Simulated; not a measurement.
# BeSi2, HSE06: a self-consistent calculation at fixed positions

Program: an electronic-structure code (development build), plane waves with its own PAW datasets. The cell is a known structure type with other elements put in, then strained and with its atoms displaced. It was generated, and needn't be a real material.

## Input

Lengths are in Å, energies in eV and positions fractional. Keys for the starting density, mixing and convergence are left out.

```yaml
crystal:
  lattice:
    - [0.00114, 3.065333, -9.4e-05]
    - [3.065528, 0.00114, 0.000984]
    - [1.532128, 1.533352, -3.764803]
  atoms:
    - { symbol: Be, position: [0.025164, 0.005924, 0.011214] }
    - { symbol: Si, position: [0.308282, 0.369625, 0.373311] }
    - { symbol: Si, position: [0.717559, 0.656138, 0.629627] }
kpoints:
  mp_grid: { grid: [4, 4, 3], shift: [0, 0, 0] }
magnetization:
  spin_polarized: false
scf:
  occupations: { method: fermi_dirac }
hamiltonian:
  pseudopotentials: { kind: paw }
  xc: hse06
basis:
  ecutwfc: 420
```

## Result

The hybrid ran on the mesh above. Its free energy and density were then corrected to a 6×6×5 mesh, by adding the change that a PBE run showed between the two meshes.

- Free energy: -1363.0239 eV per cell, -454.3413 eV per atom (its zero depends on the PAW datasets)
- Valence electrons: 10
- k-points at the start of the run: 26
- Spin: not polarised

Electrons near each atom are the smooth valence density's integral over a sphere (radii in Å: Be 1.31, Si 1.40). The spheres may overlap, only waves up to 11 Å⁻¹ are summed, and the values aren't ionic charges.

| Atom | Electrons |
|---|---|
| Be 1 | 2.01 |
| Si 2 | 3.93 |
| Si 3 | 3.92 |

Long-wave Fourier components of the smooth valence density, as its integral over the cell times exp(-iG·r), in electrons:

| h k l | d, Å | Re | Im |
|---|---|---|---|
| 0 0 1 | 3.765 | -1.66 | -0.05 |
| 0 1 0 | 2.840 | -0.70 | 0.08 |
| 1 0 1 | 2.839 | -0.45 | -0.04 |
| 1 0 0 | 2.839 | 0.00 | -0.04 |
| 0 1 1 | 2.839 | 0.31 | -0.04 |
| 1 1 1 | 2.168 | 0.42 | -0.08 |
| 1 -1 0 | 2.167 | 0.36 | -0.01 |
| 0 1 -1 | 1.943 | -0.07 | 0.01 |
| 1 0 2 | 1.942 | -0.11 | 0.01 |
| 1 0 -1 | 1.942 | -0.14 | 0.02 |
| 0 1 2 | 1.942 | -0.19 | 0.01 |
| 0 0 2 | 1.883 | 0.05 | 0.00 |
| 1 1 0 | 1.879 | 0.02 | 0.00 |
| 1 1 2 | 1.879 | 0.06 | -0.02 |

This state isn't known to be the ground state.
